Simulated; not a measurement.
# Cu2O6V2, a composed functional: a self-consistent calculation at fixed positions

Program: an electronic-structure code (development build), plane waves with its own PAW datasets. The cell is strained, with displaced atoms. It was generated, and needn't be a real material.

## Input

Lengths are in Å, energies in eV and positions fractional. Keys for the starting density, mixing and convergence are left out.

```yaml
crystal:
  lattice:
    - [2.508913, 4.311255, -0.007895]
    - [-2.524705, 4.320372, -0.038082]
    - [0.033803, -2.902304, 4.709364]
  atoms:
    - { symbol: Cu, position: [0.134574, 0.140772, 0.428592] }
    - { symbol: Cu, position: [0.860991, 0.855576, 0.571881] }
    - { symbol: O, position: [0.437135, 0.723071, 0.228344] }
    - { symbol: O, position: [0.061762, 0.448684, 0.225689] }
    - { symbol: O, position: [0.714969, 0.061891, 0.226997] }
    - { symbol: O, position: [0.539162, 0.278759, 0.753351] }
    - { symbol: O, position: [0.912856, 0.567478, 0.768717] }
    - { symbol: O, position: [0.277118, 0.929428, 0.778198] }
    - { symbol: V, position: [0.34798, 0.350809, 0.061351] }
    - { symbol: V, position: [0.634504, 0.670328, 0.939612] }
kpoints:
  mp_grid: { grid: [3, 3, 2], shift: [0, 0, 0] }
magnetization:
  spin_polarized: false
scf:
  occupations: { method: fermi_dirac, width: 0.0446 }
hamiltonian:
  pseudopotentials: { kind: paw }
  xc: { exchange: pbesol, correlation: pbesol, exx: { coeff: 0.116 } }
basis:
  ecutwfc: 420
```

## Result

The hybrid ran on the mesh above. Its free energy and density were then corrected to a 4×4×4 mesh, by adding the change that a PBEsol run showed between the two meshes.

- Free energy: -22334.6745 eV per cell, -2233.4674 eV per atom (its zero depends on the PAW datasets)
- Valence electrons: 100
- k-points at the start of the run: 10
- Spin: not polarised

Electrons near each atom are the smooth valence density's integral over a sphere (radii in Å: Cu 1.40, O 0.95, V 1.40). The spheres may overlap, only waves up to 11 Å⁻¹ are summed, and the values aren't ionic charges.

| Atom | Electrons |
|---|---|
| Cu 1 | 18.64 |
| Cu 2 | 18.69 |
| O 3 | 5.68 |
| O 4 | 5.69 |
| O 5 | 5.72 |
| O 6 | 5.65 |
| O 7 | 5.70 |
| O 8 | 5.75 |
| V 9 | 13.46 |
| V 10 | 13.76 |

Long-wave Fourier components of the smooth valence density, as its integral over the cell times exp(-iG·r), in electrons:

| h k l | d, Å | Re | Im |
|---|---|---|---|
| 0 0 1 | 4.694 | -7.01 | 0.04 |
| 1 0 0 | 4.154 | 6.44 | -0.41 |
| 0 1 0 | 4.142 | 7.84 | 1.66 |
| 1 1 -1 | 4.138 | 4.00 | 0.04 |
| 0 1 -1 | 3.730 | -12.5 | 0.84 |
| 1 0 -1 | 3.687 | -15.2 | -0.41 |
| 1 1 0 | 3.662 | -14.7 | 0.10 |
| 1 1 -2 | 2.742 | -37.5 | -0.92 |
| 1 0 1 | 2.741 | -37.0 | -1.64 |
| 0 1 1 | 2.717 | -35.4 | 1.14 |
| 1 -1 0 | 2.517 | 29.9 | 1.04 |
| 1 2 -1 | 2.502 | 29.6 | -0.54 |
| 2 1 -1 | 2.494 | 28.4 | 0.66 |
| 0 1 -2 | 2.382 | -1.06 | -1.24 |

This state isn't known to be the ground state.
